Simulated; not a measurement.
# F12Ag2Pd2, a composed functional: a self-consistent calculation at fixed positions

Program: an electronic-structure code (development build), plane waves with its own PAW datasets. The cell is a slab in vacuum. It was generated, and needn't be a real material.

## Input

Lengths are in Å, energies in eV and positions fractional. Keys for the starting density, mixing and convergence are left out.

```yaml
crystal:
  lattice:
    - [4.976544, 0.0, 0.0]
    - [-2.41843, 4.381938, 0.0]
    - [0.0, 0.0, 18.145596]
  atoms:
    - { symbol: F, position: [0.338678, 0.970072, 0.035338] }
    - { symbol: F, position: [0.38495, 0.315033, 0.416074] }
    - { symbol: F, position: [0.929676, 0.576782, 0.156933] }
    - { symbol: F, position: [0.785595, 0.708229, 0.294815] }
    - { symbol: Ag, position: [0.35929, 0.644135, 0.22432] }
    - { symbol: F, position: [0.658056, 0.967396, 0.155525] }
    - { symbol: F, position: [0.063248, 0.308012, 0.296711] }
    - { symbol: Ag, position: [0.695912, 0.296937, 0.485634] }
    - { symbol: F, position: [0.328466, 0.271296, 0.157137] }
    - { symbol: F, position: [0.388194, 0.99978, 0.292863] }
    - { symbol: F, position: [0.954696, 0.283787, 0.035081] }
    - { symbol: F, position: [0.762767, 0.992536, 0.418894] }
    - { symbol: F, position: [0.640465, 0.568042, 0.040201] }
    - { symbol: F, position: [0.082072, 0.706227, 0.413022] }
    - { symbol: Pd, position: [0.639225, 0.276974, 0.093354] }
    - { symbol: Pd, position: [0.077762, 0.004242, 0.356497] }
kpoints:
  mp_grid: { grid: [4, 4, 1], shift: [0.5, 0.0, 0.0] }
magnetization:
  spin_polarized: false
scf:
  occupations: { method: fermi_dirac }
  lower_state_search: "off"
hamiltonian:
  pseudopotentials: { kind: paw }
  xc: { exchange: rpw86, correlation: pbe }
basis:
  ecutwfc: 420
```

## Result

- Free energy: -39075.6946 eV per cell, -2442.2309 eV per atom (its zero depends on the PAW datasets)
- Energy extrapolated to zero smearing: -39075.5366 eV per cell
- Valence electrons: 158
- k-points at the start of the run: 8
- Spin: not polarised

Electrons near each atom are the smooth valence density's integral over a sphere (radii in Å: F 0.96, Ag 1.40, Pd 1.40). The spheres may overlap, only waves up to 11 Å⁻¹ are summed, and the values aren't ionic charges.

| Atom | Electrons |
|---|---|
| F 1 | 6.61 |
| F 2 | 6.73 |
| F 3 | 6.68 |
| F 4 | 6.69 |
| Ag 5 | 17.95 |
| F 6 | 6.69 |
| F 7 | 6.71 |
| Ag 8 | 17.94 |
| F 9 | 6.67 |
| F 10 | 6.67 |
| F 11 | 6.61 |
| F 12 | 6.71 |
| F 13 | 6.70 |
| F 14 | 6.73 |
| Pd 15 | 18.50 |
| Pd 16 | 18.37 |

Long-wave Fourier components of the smooth valence density, as its integral over the cell times exp(-iG·r), in electrons:

| h k l | d, Å | Re | Im |
|---|---|---|---|
| 0 0 1 | 18.146 | -3.68 | -96.6 |
| 0 0 2 | 9.073 | 6.56 | -0.60 |
| 0 0 3 | 6.048 | -1.89 | -34.8 |
| 0 0 4 | 4.536 | 0.70 | -4.04 |
| 0 1 0 | 4.382 | 1.18 | -20.4 |
| 1 0 0 | 4.357 | -9.58 | 9.17 |
| 1 -1 0 | 4.298 | -10.9 | -15.8 |
| 0 1 1 | 4.260 | -9.81 | -1.16 |
| 0 1 -1 | 4.260 | -11.9 | 4.07 |
| 1 0 1 | 4.237 | -22.7 | 3.25 |
| 1 0 -1 | 4.237 | -6.76 | -3.04 |
| 1 -1 1 | 4.182 | -7.21 | 2.70 |
| 1 -1 -1 | 4.182 | -7.26 | 6.57 |
| 0 1 2 | 3.946 | -9.62 | -10.5 |

This state isn't known to be the ground state.
